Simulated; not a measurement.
# Sm4P6, PBE +U: a self-consistent calculation at fixed positions

Program: an electronic-structure code (development build), plane waves with its own PAW datasets. The cell is a known structure type with other elements put in, at an estimated volume. It was generated, and needn't be a real material.

## Input

Lengths are in Å, energies in eV and positions fractional. Keys for the starting density, mixing and convergence are left out.

```yaml
crystal:
  lattice:
    - [-4.57450841, 0.0, 4.32954402]
    - [4.57450841, 0.0, 4.32954402]
    - [0.0, 6.88057146, 4.32954402]
  atoms:
    - { symbol: Sm, position: [0.75, 0.25, 0.5] }
    - { symbol: Sm, position: [0.25, 0.75, 0.5] }
    - { symbol: P, position: [0.1246, 0.1246, 0.1424] }
    - { symbol: P, position: [0.267, 0.267, 0.8576] }
    - { symbol: P, position: [0.8754, 0.8754, 0.8576] }
    - { symbol: P, position: [0.733, 0.733, 0.1424] }
    - { symbol: P, position: [0.8565, 0.8565, 0.287] }
    - { symbol: P, position: [0.1435, 0.1435, 0.713] }
    - { symbol: Sm, position: [0.71227, 0.28773, 0.0] }
    - { symbol: Sm, position: [0.28773, 0.71227, 0.0] }
kpoints:
  mp_grid: { grid: [3, 3, 3], shift: [0.5, 0.5, 0.0] }
magnetization:
  spin_polarized: true
scf:
  occupations: { method: methfessel_paxton, width: 0.1316 }
hamiltonian:
  pseudopotentials: { kind: paw }
  xc: pbe
  hubbard:
    projectors: all-electron-ortho-atomic
    sites: [{ species: Sm, l: f, u_eff: 5.92 }]
basis:
  ecutwfc: 420
```

## Result

- Free energy: -37512.9801 eV per cell, -3751.2980 eV per atom (its zero depends on the PAW datasets)
- Energy extrapolated to zero smearing: -37512.9790 eV per cell
- Valence electrons: 94
- k-points at the start of the run: 14 (the crystal's symmetry wasn't imposed)
- Spin: collinear
- Total spin moment of the cell: about 26.3 μB

Electrons near each atom are the smooth valence density's integral over a sphere (radii in Å: Sm 1.40, P 1.39). The spheres may overlap, only waves up to 11 Å⁻¹ are summed, and the values aren't ionic charges. The spin moments are the program's own, from other spheres that don't overlap.

| Atom | Electrons | Spin moment, μB |
|---|---|---|
| Sm 1 | 13.76 | 6.06 |
| Sm 2 | 13.76 | 6.06 |
| P 3 | 5.27 | 0.01 |
| P 4 | 5.27 | 0.01 |
| P 5 | 5.27 | 0.01 |
| P 6 | 5.27 | 0.01 |
| P 7 | 5.23 | 0.01 |
| P 8 | 5.23 | 0.01 |
| Sm 9 | 13.81 | 6.09 |
| Sm 10 | 13.81 | 6.09 |

Long-wave Fourier components of the smooth valence density, as its integral over the cell times exp(-iG·r), in electrons:

| h k l | d, Å | Re | Im |
|---|---|---|---|
| 0 0 1 | 6.881 | 8.46 | 0.00 |
| 0 1 0 | 5.720 | 3.13 | 0.00 |
| 0 1 1 | 5.720 | 3.13 | 0.00 |
| 1 0 0 | 5.720 | 3.13 | 0.00 |
| 1 0 1 | 5.720 | 3.13 | 0.00 |
| 1 -1 0 | 4.574 | -25.4 | 0.00 |
| 1 1 1 | 4.330 | -3.46 | 0.00 |
| 1 -1 1 | 3.809 | 7.70 | 0.00 |
| 1 -1 -1 | 3.809 | 7.70 | 0.00 |
| 0 1 2 | 3.706 | -8.84 | 0.00 |
| 0 1 -1 | 3.706 | -8.84 | 0.00 |
| 1 0 2 | 3.706 | -8.84 | 0.00 |
| 1 0 -1 | 3.706 | -8.84 | 0.00 |
| 1 1 0 | 3.664 | 35.3 | 0.00 |

This state isn't known to be the ground state. An open f shell has many self-consistent states, and a run often ends in a higher one.
